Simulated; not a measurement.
# Se2CrK, r2SCAN0: a self-consistent calculation at fixed positions

Program: an electronic-structure code (development build), plane waves with its own PAW datasets. The cell is strained, with displaced atoms. It was generated, and needn't be a real material.

## Input

Lengths are in Å, energies in eV and positions fractional. Keys for the starting density, mixing and convergence are left out.

```yaml
crystal:
  lattice:
    - [0.061456, 3.781745, -0.017987]
    - [3.351329, -1.837646, 0.016169]
    - [-1.111116, 1.908136, -7.593115]
  atoms:
    - { symbol: Se, position: [0.816914, 0.683021, 0.182839] }
    - { symbol: Se, position: [0.217967, 0.306402, 0.818682] }
    - { symbol: Cr, position: [0.523162, 0.00795, 0.986795], spin: 3.0 }
    - { symbol: K, position: [0.989913, 0.472904, 0.485032] }
kpoints:
  mp_grid: { grid: [5, 5, 3], shift: [0, 0, 0] }
magnetization:
  spin_polarized: true
scf:
  occupations: { method: fermi_dirac }
hamiltonian:
  pseudopotentials: { kind: paw }
  xc: r2scan0
basis:
  ecutwfc: 500
```

## Result

- Free energy: -15882.7800 eV per cell, -3970.6950 eV per atom (its zero depends on the PAW datasets)
- Energy extrapolated to zero smearing: -15882.7799 eV per cell
- Valence electrons: 55
- k-points at the start of the run: 38
- Spin: collinear
- Total spin moment of the cell: about 3.0 μB

Electrons near each atom are the smooth valence density's integral over a sphere (radii in Å: Se 1.40, Cr 1.40, K 1.40). The spheres may overlap, only waves up to 11 Å⁻¹ are summed, and the values aren't ionic charges. The spin moments are the program's own, from other spheres that don't overlap.

| Atom | Electrons | Spin moment, μB |
|---|---|---|
| Se 1 | 15.14 | -0.15 |
| Se 2 | 15.18 | -0.14 |
| Cr 3 | 13.01 | 3.09 |
| K 4 | 7.86 | -0.01 |

Long-wave Fourier components of the smooth valence density, as its integral over the cell times exp(-iG·r), in electrons:

| h k l | d, Å | Re | Im |
|---|---|---|---|
| 0 0 1 | 7.581 | 17.4 | 0.24 |
| 0 0 2 | 3.791 | -0.23 | 3.00 |
| 0 1 0 | 3.342 | -4.39 | -1.73 |
| 1 0 0 | 3.307 | 2.79 | 1.00 |
| 0 1 -1 | 3.244 | -7.95 | -1.77 |
| 1 -1 1 | 3.227 | -10.4 | 0.96 |
| 1 0 1 | 3.215 | 7.62 | -2.83 |
| 1 -1 0 | 3.121 | 2.34 | -0.98 |
| 0 1 1 | 2.901 | 28.5 | 2.00 |
| 1 0 -1 | 2.876 | -29.3 | 3.84 |
| 1 -1 2 | 2.838 | -34.3 | 2.13 |
| 0 1 -2 | 2.719 | -5.21 | -2.20 |
| 1 0 2 | 2.703 | 6.13 | -0.29 |
| 1 -1 -1 | 2.635 | 13.8 | -1.85 |

This state isn't known to be the ground state.
